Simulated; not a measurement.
# Ge2, a composed functional: a self-consistent calculation at fixed positions

Program: an electronic-structure code (development build), plane waves with its own PAW datasets. The system is an isolated atom, molecule or cluster in a periodic box.

## Input

Lengths are in Å, energies in eV and positions fractional. Keys for the starting density, mixing and convergence are left out.

```yaml
crystal:
  lattice:
    - [8.912559, 0.0, 0.0]
    - [0.0, 13.466021, 0.0]
    - [0.0, 0.0, 10.049545]
  atoms:
    - { symbol: Ge, position: [0.125856, 0.466108, 0.635189] }
    - { symbol: Ge, position: [0.114117, 0.268115, 0.574717] }
kpoints:
  mp_grid: { grid: [1, 1, 1], shift: [0.0, 0.0, 0.0] }
magnetization:
  spin_polarized: false
scf:
  occupations: { method: fermi_dirac }
  lower_state_search: "off"
hamiltonian:
  pseudopotentials: { kind: paw }
  xc: { exchange: { rpw86: 0.42, pbe: 0.58 }, correlation: lyp }
basis:
  ecutwfc: 420
```

## Result

- Free energy: -8612.7599 eV per cell, -4306.3800 eV per atom (its zero depends on the PAW datasets)
- Energy extrapolated to zero smearing: -8612.6017 eV per cell
- Valence electrons: 28
- k-points at the start of the run: 1
- Spin: not polarised

Electrons near each atom are the smooth valence density's integral over a sphere (radii in Å: Ge 1.40). The spheres may overlap, only waves up to 11 Å⁻¹ are summed, and the values aren't ionic charges.

| Atom | Electrons |
|---|---|
| Ge 1 | 12.41 |
| Ge 2 | 12.41 |

Long-wave Fourier components of the smooth valence density, as its integral over the cell times exp(-iG·r), in electrons:

| h k l | d, Å | Re | Im |
|---|---|---|---|
| 0 1 0 | 13.466 | -14.9 | -16.4 |
| 0 0 1 | 10.050 | -20.8 | 16.1 |
| 1 0 0 | 8.913 | 19.3 | -18.1 |
| 0 1 1 | 8.054 | 17.7 | 3.13 |
| 0 1 -1 | 8.054 | 1.81 | 23.7 |
| 1 1 0 | 7.432 | -20.3 | -1.65 |
| 1 -1 0 | 7.432 | 0.39 | 21.5 |
| 0 2 0 | 6.733 | -0.81 | 8.10 |
| 1 0 1 | 6.668 | -3.88 | 24.5 |
| 1 0 -1 | 6.668 | -25.0 | 2.37 |
| 1 1 1 | 5.976 | 13.7 | -8.96 |
| 1 1 -1 | 5.976 | 16.4 | 15.0 |
| 1 -1 1 | 5.976 | -14.4 | -17.9 |
| 1 -1 -1 | 5.976 | 10.6 | -14.2 |

This state isn't known to be the ground state.
